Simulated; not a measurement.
# Pb2O7N2F3, a composed functional: a self-consistent calculation at fixed positions

Program: an electronic-structure code (development build), plane waves with its own PAW datasets. The cell is a crystal's, with a point defect. It was generated, and needn't be a real material.

## Input

Lengths are in Å, energies in eV and positions fractional. Keys for the starting density, mixing and convergence are left out.

```yaml
crystal:
  lattice:
    - [-5.250462, -0.008504, 0.038162]
    - [-0.036225, 0.074762, 5.023157]
    - [-0.00573, 7.86457, 2.626256]
  atoms:
    - { symbol: Pb, position: [0.987541, 0.126703, 0.756224] }
    - { symbol: Pb, position: [0.989064, 0.874115, 0.247161] }
    - { symbol: O, position: [0.499307, 0.295129, 0.760634] }
    - { symbol: O, position: [0.497209, 0.04387, 0.237465] }
    - { symbol: O, position: [0.292876, 0.686693, 0.62784] }
    - { symbol: O, position: [0.702899, 0.293244, 0.387189] }
    - { symbol: O, position: [0.706782, 0.674481, 0.626098] }
    - { symbol: O, position: [0.285281, 0.303739, 0.372912] }
    - { symbol: "N", position: [0.50445, 0.550074, 0.672435] }
    - { symbol: "N", position: [0.499239, 0.229131, 0.32054] }
    - { symbol: F, position: [0.742398, 0.762249, 0.00107] }
    - { symbol: F, position: [0.260779, 0.771122, 0.004435] }
    - { symbol: O, position: [0.990783, 0.288429, 3.3e-05] }
    - { symbol: F, position: [0.594473, 0.49435, 0.953323] }
kpoints:
  mp_grid: { grid: [4, 4, 3], shift: [0.5, 0.5, 0.5] }
magnetization:
  spin_polarized: false
scf:
  occupations: { method: gaussian, width: 0.0254 }
  lower_state_search: "off"
hamiltonian:
  pseudopotentials: { kind: paw }
  xc: { exchange: { b88: 0.9, rpbe: 0.1 }, correlation: pbe }
basis:
  ecutwfc: 420
```

## Result

- Free energy: -31055.2465 eV per cell, -2218.2319 eV per atom (its zero depends on the PAW datasets)
- Energy extrapolated to zero smearing: -31055.2439 eV per cell
- Valence electrons: 101
- k-points at the start of the run: 24
- Spin: not polarised

Electrons near each atom are the smooth valence density's integral over a sphere (radii in Å: Pb 1.40, O 0.95, N 1.02, F 0.96). The spheres may overlap, only waves up to 11 Å⁻¹ are summed, and the values aren't ionic charges.

| Atom | Electrons |
|---|---|
| Pb 1 | 11.70 |
| Pb 2 | 11.70 |
| O 3 | 5.95 |
| O 4 | 5.78 |
| O 5 | 5.88 |
| O 6 | 5.84 |
| O 7 | 5.99 |
| O 8 | 5.84 |
| N 9 | 6.71 |
| N 10 | 6.18 |
| F 11 | 6.51 |
| F 12 | 6.55 |
| O 13 | 5.30 |
| F 14 | 6.42 |

Long-wave Fourier components of the smooth valence density, as its integral over the cell times exp(-iG·r), in electrons:

| h k l | d, Å | Re | Im |
|---|---|---|---|
| 0 0 1 | 7.825 | 6.90 | 1.96 |
| 1 0 0 | 5.250 | -3.66 | 5.17 |
| 0 1 1 | 4.823 | 2.01 | -4.87 |
| 0 1 0 | 4.740 | 1.02 | -2.48 |
| 1 0 -1 | 4.367 | 8.38 | 4.71 |
| 1 0 1 | 4.353 | 4.89 | 1.59 |
| 0 0 2 | 3.912 | -9.94 | 2.89 |
| 0 1 2 | 3.672 | 4.31 | 13.8 |
| 1 1 1 | 3.575 | 18.4 | 2.78 |
| 0 1 -1 | 3.565 | 2.00 | 19.5 |
| 1 1 0 | 3.545 | 17.3 | 0.16 |
| 1 -1 -1 | 3.529 | 15.1 | -6.85 |
| 1 -1 0 | 3.493 | 15.9 | -5.81 |
| 1 0 -2 | 3.142 | -1.33 | 4.18 |

This state isn't known to be the ground state.
